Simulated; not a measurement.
# S, PBE: a self-consistent calculation at fixed positions

Program: an electronic-structure code (development build), plane waves with its own PAW datasets. The system is an isolated atom, molecule or cluster in a periodic box.

## Input

Lengths are in Å, energies in eV and positions fractional. Keys for the starting density, mixing and convergence are left out.

```yaml
crystal:
  lattice:
    - [9.158119, 0.0, 0.0]
    - [0.0, 6.47479, 0.0]
    - [0.0, 0.0, 7.166335]
  atoms:
    - { symbol: S, position: [0.528545, 0.563798, 0.626358] }
kpoints:
  mp_grid: { grid: [1, 1, 1], shift: [0.0, 0.0, 0.0] }
magnetization:
  spin_polarized: false
scf:
  occupations: { method: fermi_dirac }
  lower_state_search: "off"
hamiltonian:
  pseudopotentials: { kind: paw }
  xc: pbe
basis:
  ecutwfc: 420
```

## Result

- Free energy: -898.3277 eV per cell, -898.3277 eV per atom (its zero depends on the PAW datasets)
- Energy extrapolated to zero smearing: -898.1368 eV per cell
- Valence electrons: 6
- k-points at the start of the run: 1
- Spin: not polarised

Electrons near each atom are the smooth valence density's integral over a sphere (radii in Å: S 1.32). The spheres may overlap, only waves up to 11 Å⁻¹ are summed, and the values aren't ionic charges.

| Atom | Electrons |
|---|---|
| S 1 | 4.70 |

Long-wave Fourier components of the smooth valence density, as its integral over the cell times exp(-iG·r), in electrons:

| h k l | d, Å | Re | Im |
|---|---|---|---|
| 1 0 0 | 9.158 | -5.34 | 0.97 |
| 0 0 1 | 7.166 | -3.58 | 3.64 |
| 0 1 0 | 6.475 | -4.54 | 1.93 |
| 1 0 1 | 5.644 | 2.61 | -3.83 |
| 1 0 -1 | 5.644 | 3.79 | 2.67 |
| 1 1 0 | 5.287 | 3.75 | -2.46 |
| 1 -1 0 | 5.287 | 4.37 | 0.98 |
| 0 1 1 | 4.804 | 1.55 | -3.93 |
| 0 1 -1 | 4.804 | 3.90 | 1.62 |
| 2 0 0 | 4.579 | 3.81 | -1.43 |
| 1 1 1 | 4.254 | -0.75 | 3.76 |
| 1 1 -1 | 4.254 | -3.75 | -0.81 |
| 1 -1 1 | 4.254 | -3.23 | 2.08 |
| 1 -1 -1 | 4.254 | -2.02 | -3.26 |

This state isn't known to be the ground state.
